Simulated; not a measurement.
# Pb4Y2, PBE0: a self-consistent calculation at fixed positions

Program: an electronic-structure code (development build), plane waves with its own PAW datasets. The cell is strained, with displaced atoms. It was generated, and needn't be a real material.

## Input

Lengths are in Å, energies in eV and positions fractional. Keys for the starting density, mixing and convergence are left out.

```yaml
crystal:
  lattice:
    - [4.746967, 0.050373, 0.194169]
    - [2.28237, -8.470102, -0.163615]
    - [-0.189902, -0.140962, -4.3767]
  atoms:
    - { symbol: Pb, position: [0.433792, 0.097864, 0.73677] }
    - { symbol: Pb, position: [0.474977, 0.882309, 0.212121] }
    - { symbol: "Y", position: [0.136081, 0.772135, 0.810303] }
    - { symbol: "Y", position: [0.922902, 0.158568, 0.254135] }
    - { symbol: Pb, position: [0.736326, 0.478174, 0.756025] }
    - { symbol: Pb, position: [0.134763, 0.469633, 0.236223] }
kpoints:
  mp_grid: { grid: [3, 1, 3], shift: [0, 0, 0] }
magnetization:
  spin_polarized: false
scf:
  occupations: { method: fermi_dirac }
hamiltonian:
  pseudopotentials: { kind: paw }
  xc: pbe0
basis:
  ecutwfc: 420
```

## Result

The hybrid ran on the mesh above. Its free energy and density were then corrected to a 4×2×4 mesh, by adding the change that a PBE run showed between the two meshes.

- Free energy: -55330.1522 eV per cell, -9221.6920 eV per atom (its zero depends on the PAW datasets)
- Valence electrons: 78
- k-points at the start of the run: 5
- Spin: not polarised

Electrons near each atom are the smooth valence density's integral over a sphere (radii in Å: Pb 1.40, Y 1.40). The spheres may overlap, only waves up to 11 Å⁻¹ are summed, and the values aren't ionic charges.

| Atom | Electrons |
|---|---|
| Pb 1 | 12.20 |
| Pb 2 | 12.31 |
| Y 3 | 8.83 |
| Y 4 | 8.80 |
| Pb 5 | 12.11 |
| Pb 6 | 12.14 |

Long-wave Fourier components of the smooth valence density, as its integral over the cell times exp(-iG·r), in electrons:

| h k l | d, Å | Re | Im |
|---|---|---|---|
| 0 1 0 | 8.482 | 1.31 | -1.46 |
| 1 0 0 | 4.580 | -2.18 | -5.51 |
| 1 1 0 | 4.539 | -9.73 | -9.49 |
| 0 0 1 | 4.359 | 5.32 | -0.28 |
| 0 2 0 | 4.241 | 13.2 | 2.35 |
| 0 1 1 | 3.978 | -0.49 | 2.44 |
| 0 1 -1 | 3.784 | 0.59 | 6.22 |
| 1 -1 0 | 3.661 | -20.7 | -2.38 |
| 1 2 0 | 3.599 | -2.89 | 1.35 |
| 1 0 -1 | 3.323 | 6.08 | 5.46 |
| 1 1 -1 | 3.248 | 1.23 | -4.98 |
| 0 2 1 | 3.138 | 8.44 | 3.11 |
| 1 1 1 | 3.049 | 0.15 | 4.14 |
| 1 0 1 | 3.015 | -4.89 | -8.47 |

This state isn't known to be the ground state.
